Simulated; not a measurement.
# Co4Ho4Al2, PBE: a self-consistent calculation at fixed positions

Program: an electronic-structure code (development build), plane waves with its own PAW datasets. The cell is a known structure type with other elements put in, at an estimated volume. It was generated, and needn't be a real material.

## Input

Lengths are in Å, energies in eV and positions fractional. Keys for the starting density, mixing and convergence are left out.

```yaml
crystal:
  lattice:
    - [4.59754861, 2.6876134, 0.0]
    - [4.59754861, -2.6876134, 0.0]
    - [1.78474993, 0.0, -7.21725567]
  atoms:
    - { symbol: Co, position: [0.28106, 0.99858, 0.99405], spin: 3.0 }
    - { symbol: Co, position: [0.00142, 0.71894, 0.50595], spin: 3.0 }
    - { symbol: Co, position: [0.71894, 0.00142, 0.00595], spin: 3.0 }
    - { symbol: Co, position: [0.99858, 0.28106, 0.49405], spin: 3.0 }
    - { symbol: Ho, position: [0.50019, 0.20831, 0.64571], spin: 4.0 }
    - { symbol: Ho, position: [0.79169, 0.49981, 0.85429], spin: 4.0 }
    - { symbol: Ho, position: [0.49981, 0.79169, 0.35429], spin: 4.0 }
    - { symbol: Ho, position: [0.20831, 0.50019, 0.14571], spin: 4.0 }
    - { symbol: Al, position: [0.1252, 0.8748, 0.75] }
    - { symbol: Al, position: [0.8748, 0.1252, 0.25] }
kpoints:
  mp_grid: { grid: [4, 4, 3], shift: [0.0, 0.0, 0.5] }
magnetization:
  spin_polarized: true
scf:
  occupations: { method: fermi_dirac }
hamiltonian:
  pseudopotentials: { kind: paw }
  xc: pbe
basis:
  ecutwfc: 420
```

## Result

- Free energy: -66860.0329 eV per cell, -6686.0033 eV per atom (its zero depends on the PAW datasets)
- Energy extrapolated to zero smearing: -66859.7724 eV per cell
- Valence electrons: 158
- k-points at the start of the run: 17
- Spin: collinear
- Total spin moment of the cell: about 15.2 μB

Electrons near each atom are the smooth valence density's integral over a sphere (radii in Å: Co 1.39, Ho 1.40, Al 1.40). The spheres may overlap, only waves up to 11 Å⁻¹ are summed, and the values aren't ionic charges. The spin moments are the program's own, from other spheres that don't overlap.

| Atom | Electrons | Spin moment, μB |
|---|---|---|
| Co 1 | 16.81 | 0.14 |
| Co 2 | 16.81 | 0.14 |
| Co 3 | 16.81 | 0.14 |
| Co 4 | 16.81 | 0.14 |
| Ho 5 | 18.97 | 3.67 |
| Ho 6 | 18.97 | 3.67 |
| Ho 7 | 18.97 | 3.67 |
| Ho 8 | 18.97 | 3.67 |
| Al 9 | 2.42 | -0.01 |
| Al 10 | 2.42 | -0.01 |

Long-wave Fourier components of the smooth valence density, as its integral over the cell times exp(-iG·r), in electrons:

| h k l | d, Å | Re | Im |
|---|---|---|---|
| 0 1 0 | 4.605 | 1.19 | 0.00 |
| 1 0 0 | 4.605 | 1.19 | 0.00 |
| 1 1 0 | 4.463 | -25.2 | 0.00 |
| 0 1 1 | 4.120 | 31.5 | 0.00 |
| 1 0 1 | 4.120 | -31.5 | 0.00 |
| 0 1 -1 | 3.681 | -11.3 | 0.00 |
| 1 0 -1 | 3.681 | 11.3 | 0.00 |
| 0 0 2 | 3.609 | 37.3 | 0.00 |
| 1 1 2 | 3.208 | 49.3 | 0.00 |
| 0 1 2 | 3.028 | 1.28 | 0.00 |
| 1 0 2 | 3.028 | 1.28 | 0.00 |
| 1 -1 0 | 2.688 | -22.5 | 0.00 |
| 0 1 -2 | 2.684 | 44.8 | 0.00 |
| 1 0 -2 | 2.684 | 44.8 | 0.00 |

This state isn't known to be the ground state. An open f shell has many self-consistent states, and a run often ends in a higher one.
